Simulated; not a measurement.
# TeCd, r2SCAN: a self-consistent calculation at fixed positions

Program: an electronic-structure code (development build), plane waves with its own PAW datasets. The cell is a known structure type with other elements put in, then strained and with its atoms displaced. It was generated, and needn't be a real material.

## Input

Lengths are in Å, energies in eV and positions fractional. Keys for the starting density, mixing and convergence are left out.

```yaml
crystal:
  lattice:
    - [-0.051751, 2.903503, 2.885618]
    - [2.863957, 0.007648, 2.82622]
    - [2.850436, 2.830583, 0.02117]
  atoms:
    - { symbol: Te, position: [0.405842, 0.505015, 0.541845] }
    - { symbol: Cd, position: [0.010777, 0.917718, 0.008432] }
kpoints:
  mp_grid: { grid: [5, 6, 6], shift: [0.5, 0.5, 0.5] }
magnetization:
  spin_polarized: false
scf:
  occupations: { method: fermi_dirac, width: 0.1077 }
  lower_state_search: "off"
hamiltonian:
  pseudopotentials: { kind: paw }
  xc: r2scan
basis:
  ecutwfc: 500
```

## Result

- Free energy: -15263.0771 eV per cell, -7631.5386 eV per atom (its zero depends on the PAW datasets)
- Energy extrapolated to zero smearing: -15263.0689 eV per cell
- Valence electrons: 36
- k-points at the start of the run: 90
- Spin: not polarised

Electrons near each atom are the smooth valence density's integral over a sphere (radii in Å: Te 1.40, Cd 1.40). The spheres may overlap, only waves up to 11 Å⁻¹ are summed, and the values aren't ionic charges.

| Atom | Electrons |
|---|---|
| Te 1 | 14.38 |
| Cd 2 | 18.90 |

Long-wave Fourier components of the smooth valence density, as its integral over the cell times exp(-iG·r), in electrons:

| h k l | d, Å | Re | Im |
|---|---|---|---|
| 1 0 0 | 3.378 | 5.80 | -6.81 |
| 1 1 1 | 3.298 | 3.38 | 2.51 |
| 0 1 0 | 3.285 | 2.18 | 7.38 |
| 0 0 1 | 3.265 | 4.37 | 1.89 |
| 0 1 1 | 2.882 | 20.4 | 3.25 |
| 1 0 1 | 2.862 | 21.5 | 1.32 |
| 1 1 0 | 2.844 | 19.3 | 10.4 |
| 1 -1 0 | 2.054 | 13.0 | -1.72 |
| 2 1 1 | 2.046 | 12.9 | 7.81 |
| 1 0 -1 | 2.038 | 13.5 | 4.44 |
| 1 2 1 | 2.012 | 11.5 | 8.97 |
| 1 1 2 | 2.008 | 14.7 | 3.34 |
| 0 1 -1 | 1.990 | 13.5 | 6.32 |
| 1 -1 -1 | 1.756 | 3.57 | -7.75 |

This state isn't known to be the ground state.
